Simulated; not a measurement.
# Al8O24La8, PBE +U: a self-consistent calculation at fixed positions

Program: an electronic-structure code (development build), plane waves with its own PAW datasets. The cell is a crystal's, with a point defect. It was generated, and needn't be a real material.

## Input

Lengths are in Å, energies in eV and positions fractional. Keys for the starting density, mixing and convergence are left out.

```yaml
crystal:
  lattice:
    - [7.53411862, 0.0, 0.0]
    - [0.0, 7.53411862, 0.0]
    - [0.0, 0.0, 7.53411862]
  atoms:
    - { symbol: Al, position: [0.0, 0.0, 0.0] }
    - { symbol: Al, position: [0.0, 0.0, 0.5] }
    - { symbol: Al, position: [0.0, 0.5, 0.0] }
    - { symbol: Al, position: [0.0, 0.5, 0.5] }
    - { symbol: Al, position: [0.5, 0.0, 0.0] }
    - { symbol: Al, position: [0.5, 0.0, 0.5] }
    - { symbol: Al, position: [0.5, 0.5, 0.017634722] }
    - { symbol: Al, position: [0.5, 0.5, 0.482365278] }
    - { symbol: O, position: [0.25, 0.0, 0.0] }
    - { symbol: O, position: [0.25, 0.0, 0.5] }
    - { symbol: O, position: [0.25, 0.5, 0.0] }
    - { symbol: O, position: [0.25, 0.5, 0.5] }
    - { symbol: O, position: [0.75, 0.0, 0.0] }
    - { symbol: O, position: [0.75, 0.0, 0.5] }
    - { symbol: O, position: [0.75, 0.5, 0.0] }
    - { symbol: O, position: [0.75, 0.5, 0.5] }
    - { symbol: O, position: [0.0, 0.25, 0.0] }
    - { symbol: O, position: [0.0, 0.25, 0.5] }
    - { symbol: O, position: [0.0, 0.75, 0.0] }
    - { symbol: O, position: [0.0, 0.75, 0.5] }
    - { symbol: O, position: [0.5, 0.25, 0.0] }
    - { symbol: O, position: [0.5, 0.25, 0.5] }
    - { symbol: O, position: [0.5, 0.75, 0.0] }
    - { symbol: O, position: [0.5, 0.75, 0.5] }
    - { symbol: O, position: [0.0, 0.0, 0.25] }
    - { symbol: O, position: [0.0, 0.0, 0.75] }
    - { symbol: O, position: [0.0, 0.5, 0.25] }
    - { symbol: O, position: [0.0, 0.5, 0.75] }
    - { symbol: O, position: [0.5, 0.0, 0.25] }
    - { symbol: O, position: [0.5, 0.0, 0.75] }
    - { symbol: O, position: [0.5, 0.5, 0.25] }
    - { symbol: O, position: [0.5, 0.5, 0.75], spin: 1.0 }
    - { symbol: La, position: [0.25, 0.25, 0.25] }
    - { symbol: La, position: [0.25, 0.25, 0.75] }
    - { symbol: La, position: [0.25, 0.75, 0.25] }
    - { symbol: La, position: [0.25, 0.75, 0.75] }
    - { symbol: La, position: [0.75, 0.25, 0.25] }
    - { symbol: La, position: [0.75, 0.25, 0.75] }
    - { symbol: La, position: [0.75, 0.75, 0.25] }
    - { symbol: La, position: [0.75, 0.75, 0.75] }
kpoints:
  mp_grid: { grid: [3, 3, 3], shift: [0.5, 0.5, 0.5] }
magnetization:
  spin_polarized: true
scf:
  occupations: { method: fermi_dirac }
hamiltonian:
  pseudopotentials: { kind: paw }
  xc: pbe
  hubbard:
    projectors: all-electron-ortho-atomic
    sites: [{ species: O, l: p, u_eff: 6.41 }]
basis:
  ecutwfc: 420
total_charge: 1
```

## Result

- Free energy: -67941.7704 eV per cell, -1698.5443 eV per atom (its zero depends on the PAW datasets)
- Energy extrapolated to zero smearing: -67941.7662 eV per cell
- Valence electrons: 255
- k-points at the start of the run: 14 (the crystal's symmetry wasn't imposed)
- Spin: collinear

Electrons near each atom are the smooth valence density's integral over a sphere (radii in Å: Al 1.40, O 0.95, La 1.40). The spheres may overlap, only waves up to 11 Å⁻¹ are summed, and the values aren't ionic charges. The spin moments are the program's own, from other spheres that don't overlap.

| Atom | Electrons | Spin moment, μB |
|---|---|---|
| Al 1 | 4.14 | 0.00 |
| Al 2 | 4.14 | 0.00 |
| Al 3 | 4.13 | 0.00 |
| Al 4 | 4.13 | 0.00 |
| Al 5 | 4.13 | 0.00 |
| Al 6 | 4.13 | 0.00 |
| Al 7 | 4.25 | 0.00 |
| Al 8 | 4.25 | 0.00 |
| O 9 | 5.90 | 0.00 |
| O 10 | 5.90 | 0.00 |
| O 11 | 5.90 | 0.02 |
| O 12 | 5.90 | 0.02 |
| O 13 | 5.90 | 0.00 |
| O 14 | 5.90 | 0.00 |
| O 15 | 5.90 | 0.02 |
| O 16 | 5.90 | 0.02 |
| O 17 | 5.90 | 0.00 |
| O 18 | 5.90 | 0.00 |
| O 19 | 5.90 | 0.00 |
| O 20 | 5.90 | 0.00 |
| O 21 | 5.90 | 0.02 |
| O 22 | 5.90 | 0.02 |
| O 23 | 5.90 | 0.02 |
| O 24 | 5.90 | 0.02 |
| O 25 | 5.90 | 0.00 |
| O 26 | 5.89 | 0.02 |
| O 27 | 5.90 | 0.01 |
| O 28 | 5.90 | 0.00 |
| O 29 | 5.90 | 0.01 |
| O 30 | 5.90 | 0.00 |
| O 31 | 6.00 | 0.00 |
| O 32 | 5.61 | 0.71 |
| La 33 | 8.07 | 0.00 |
| La 34 | 8.07 | 0.00 |
| La 35 | 8.07 | 0.00 |
| La 36 | 8.07 | 0.00 |
| La 37 | 8.07 | 0.00 |
| La 38 | 8.07 | 0.00 |
| La 39 | 8.07 | 0.00 |
| La 40 | 8.07 | 0.00 |

Long-wave Fourier components of the smooth valence density, as its integral over the cell times exp(-iG·r), in electrons:

| h k l | d, Å | Re | Im |
|---|---|---|---|
| 0 0 1 | 7.534 | 0.00 | -0.66 |
| 0 1 0 | 7.534 | 0.25 | 0.00 |
| 1 0 0 | 7.534 | 0.25 | 0.00 |
| 0 1 1 | 5.327 | 0.00 | 0.57 |
| 0 1 -1 | 5.327 | 0.00 | -0.57 |
| 1 0 1 | 5.327 | 0.00 | 0.57 |
| 1 0 -1 | 5.327 | 0.00 | -0.57 |
| 1 1 0 | 5.327 | -0.30 | 0.00 |
| 1 -1 0 | 5.327 | -0.23 | 0.00 |
| 1 1 1 | 4.350 | 0.00 | -0.57 |
| 1 1 -1 | 4.350 | 0.00 | 0.57 |
| 1 -1 1 | 4.350 | 0.00 | -0.49 |
| 1 -1 -1 | 4.350 | 0.00 | 0.49 |
| 0 0 2 | 3.767 | 5.09 | 0.00 |

This state isn't known to be the ground state.
